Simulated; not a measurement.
# K12S16Sb4, a composed functional: a self-consistent calculation at fixed positions

Program: an electronic-structure code (development build), plane waves with its own PAW datasets. The cell is a slab in vacuum. It was generated, and needn't be a real material.

## Input

Lengths are in Å, energies in eV and positions fractional. Keys for the starting density, mixing and convergence are left out.

```yaml
crystal:
  lattice:
    - [7.750621, 0.0, 0.0]
    - [-0.029673, -7.718398, 0.0]
    - [0.0, 0.0, 25.567302]
  atoms:
    - { symbol: K, position: [0.52546, 0.24356, 0.004312] }
    - { symbol: K, position: [0.504597, 0.15816, 0.314917] }
    - { symbol: K, position: [0.003761, 0.751358, 0.186626] }
    - { symbol: K, position: [0.022027, 0.658578, 0.496503] }
    - { symbol: K, position: [0.494272, 0.758489, 0.186463] }
    - { symbol: K, position: [0.543528, 0.714755, 0.476353] }
    - { symbol: K, position: [0.005819, 0.190052, 0.030526] }
    - { symbol: K, position: [0.020584, 0.113322, 0.328087] }
    - { symbol: S, position: [0.171746, 0.423451, 0.121017] }
    - { symbol: S, position: [0.218692, 0.395084, 0.421261] }
    - { symbol: S, position: [0.676869, 0.54156, 0.08264] }
    - { symbol: S, position: [0.670065, 0.493637, 0.378168] }
    - { symbol: S, position: [0.249902, 0.045713, 0.243828] }
    - { symbol: S, position: [0.25209, 0.979238, 0.517386] }
    - { symbol: S, position: [0.7664, 0.883679, 0.280778] }
    - { symbol: S, position: [0.730023, 0.874129, 0.568554] }
    - { symbol: K, position: [0.501575, 0.28108, 0.166297] }
    - { symbol: K, position: [0.547019, 0.201379, 0.456569] }
    - { symbol: K, position: [0.981782, 0.68413, 0.055094] }
    - { symbol: K, position: [0.042975, 0.704853, 0.326824] }
    - { symbol: S, position: [0.862, 0.373952, 0.234014] }
    - { symbol: S, position: [0.839485, 0.296019, 0.535518] }
    - { symbol: S, position: [0.356836, 0.584739, 0.286242] }
    - { symbol: S, position: [0.372267, 0.473217, 0.564908] }
    - { symbol: S, position: [0.851205, 0.039518, 0.125329] }
    - { symbol: S, position: [0.862522, 0.016035, 0.420684] }
    - { symbol: S, position: [0.399552, 0.935068, 0.076449] }
    - { symbol: S, position: [0.349857, 0.858786, 0.373431] }
    - { symbol: Sb, position: [0.066802, 0.186603, 0.184142] }
    - { symbol: Sb, position: [0.02189, 0.1823, 0.472782] }
    - { symbol: Sb, position: [0.492546, 0.742171, 0.027908] }
    - { symbol: Sb, position: [0.556452, 0.736741, 0.317238] }
kpoints:
  mp_grid: { grid: [3, 3, 1], shift: [0.0, 0.5, 0.0] }
magnetization:
  spin_polarized: false
scf:
  occupations: { method: fermi_dirac }
  lower_state_search: "off"
hamiltonian:
  pseudopotentials: { kind: paw }
  xc:
    exchange: { pbe: { weight: 1.0, kappa: 0.483, mu: 0.2093 } }
    correlation: { pbe: { weight: 1.0, beta: 0.0404 } }
basis:
  ecutwfc: 420
```

## Result

- Free energy: -58748.4399 eV per cell, -1835.8887 eV per atom (its zero depends on the PAW datasets)
- Energy extrapolated to zero smearing: -58748.0516 eV per cell
- Valence electrons: 264
- k-points at the start of the run: 5
- Spin: not polarised

Electrons near each atom are the smooth valence density's integral over a sphere (radii in Å: K 1.40, S 1.32, Sb 1.40). The spheres may overlap, only waves up to 11 Å⁻¹ are summed, and the values aren't ionic charges.

| Atom | Electrons |
|---|---|
| K 1 | 7.80 |
| K 2 | 7.89 |
| K 3 | 7.86 |
| K 4 | 7.83 |
| K 5 | 7.84 |
| K 6 | 7.85 |
| K 7 | 7.83 |
| K 8 | 7.93 |
| S 9 | 5.22 |
| S 10 | 5.11 |
| S 11 | 5.26 |
| S 12 | 5.15 |
| S 13 | 5.35 |
| S 14 | 5.04 |
| S 15 | 5.49 |
| S 16 | 4.84 |
| K 17 | 7.84 |
| K 18 | 7.86 |
| K 19 | 7.89 |
| K 20 | 7.91 |
| S 21 | 5.18 |
| S 22 | 5.18 |
| S 23 | 5.58 |
| S 24 | 4.83 |
| S 25 | 5.23 |
| S 26 | 5.44 |
| S 27 | 5.57 |
| S 28 | 5.32 |
| Sb 29 | 13.12 |
| Sb 30 | 13.23 |
| Sb 31 | 13.39 |
| Sb 32 | 13.63 |

Long-wave Fourier components of the smooth valence density, as its integral over the cell times exp(-iG·r), in electrons:

| h k l | d, Å | Re | Im |
|---|---|---|---|
| 0 0 1 | 25.567 | -25.4 | -134 |
| 0 0 2 | 12.784 | 32.6 | -10.9 |
| 0 0 3 | 8.522 | -9.87 | -19.9 |
| 1 0 0 | 7.751 | -3.58 | -0.42 |
| 0 1 0 | 7.718 | 14.5 | 4.42 |
| 1 0 1 | 7.417 | -13.3 | -2.64 |
| 1 0 -1 | 7.417 | -5.77 | -0.44 |
| 0 1 1 | 7.389 | 0.10 | -6.37 |
| 0 1 -1 | 7.389 | -11.1 | 15.4 |
| 1 0 2 | 6.628 | -4.70 | -6.14 |
| 1 0 -2 | 6.628 | -0.50 | 15.0 |
| 0 1 2 | 6.607 | -9.16 | -2.04 |
| 0 1 -2 | 6.607 | 0.89 | -12.5 |
| 0 0 4 | 6.392 | 32.8 | -23.6 |

This state isn't known to be the ground state.
